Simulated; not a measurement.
# Ir6Sn5B2, PBE: a self-consistent calculation at fixed positions

Program: an electronic-structure code (development build), plane waves with its own PAW datasets. The cell is a slab in vacuum. It was generated, and needn't be a real material.

## Input

Lengths are in Å, energies in eV and positions fractional. Keys for the starting density, mixing and convergence are left out.

```yaml
crystal:
  lattice:
    - [6.28078, 0.0, 0.0]
    - [-0.034514, 5.736656, 0.0]
    - [0.0, 0.0, 15.178297]
  atoms:
    - { symbol: Ir, position: [0.819743, 0.262254, 0.139232] }
    - { symbol: Ir, position: [0.340903, 0.757333, 0.315698] }
    - { symbol: Ir, position: [0.194397, 0.258226, 0.044585] }
    - { symbol: Ir, position: [0.813252, 0.7474, 0.140447] }
    - { symbol: Ir, position: [0.334973, 0.26073, 0.319736] }
    - { symbol: Ir, position: [0.187705, 0.754908, 0.050544] }
    - { symbol: Sn, position: [0.452261, 0.504633, 0.167432] }
    - { symbol: Sn, position: [0.958343, 0.500595, 0.283276] }
    - { symbol: Sn, position: [0.538218, 0.01167, 0.042926] }
    - { symbol: Sn, position: [0.640347, 0.001257, 0.259526] }
    - { symbol: Sn, position: [0.164041, 0.013113, 0.194496] }
    - { symbol: B, position: [0.931203, 0.985519, 0.046837] }
    - { symbol: B, position: [0.960914, 0.48817, 0.049195] }
kpoints:
  mp_grid: { grid: [3, 3, 1], shift: [0.5, 0.0, 0.0] }
magnetization:
  spin_polarized: false
scf:
  occupations: { method: fermi_dirac }
  lower_state_search: "off"
hamiltonian:
  pseudopotentials: { kind: paw }
  xc: pbe
basis:
  ecutwfc: 420
```

## Result

- Free energy: -102039.2663 eV per cell, -7849.1743 eV per atom (its zero depends on the PAW datasets)
- Energy extrapolated to zero smearing: -102039.1500 eV per cell
- Valence electrons: 178
- k-points at the start of the run: 5
- Spin: not polarised

Electrons near each atom are the smooth valence density's integral over a sphere (radii in Å: Ir 1.40, Sn 1.40, B 1.15). The spheres may overlap, only waves up to 11 Å⁻¹ are summed, and the values aren't ionic charges.

| Atom | Electrons |
|---|---|
| Ir 1 | 16.38 |
| Ir 2 | 15.96 |
| Ir 3 | 16.21 |
| Ir 4 | 16.37 |
| Ir 5 | 15.91 |
| Ir 6 | 16.23 |
| Sn 7 | 12.35 |
| Sn 8 | 12.23 |
| Sn 9 | 12.43 |
| Sn 10 | 12.58 |
| Sn 11 | 12.56 |
| B 12 | 3.01 |
| B 13 | 3.19 |

Long-wave Fourier components of the smooth valence density, as its integral over the cell times exp(-iG·r), in electrons:

| h k l | d, Å | Re | Im |
|---|---|---|---|
| 0 0 1 | 15.178 | 65.6 | -122 |
| 0 0 2 | 7.589 | -25.6 | -46.4 |
| 1 0 0 | 6.281 | -1.18 | -23.1 |
| 1 0 1 | 5.803 | 2.42 | 3.02 |
| 1 0 -1 | 5.803 | 21.3 | -4.87 |
| 0 1 0 | 5.737 | 9.60 | -1.39 |
| 0 1 1 | 5.366 | 9.79 | -3.45 |
| 0 1 -1 | 5.366 | 9.93 | 1.83 |
| 0 0 3 | 5.059 | 17.7 | -12.8 |
| 1 0 2 | 4.839 | 27.1 | -24.2 |
| 1 0 -2 | 4.839 | -10.8 | 6.21 |
| 0 1 2 | 4.576 | 6.32 | -6.34 |
| 0 1 -2 | 4.576 | 5.18 | 3.64 |
| 1 -1 0 | 4.248 | -10.8 | 1.93 |

This state isn't known to be the ground state.
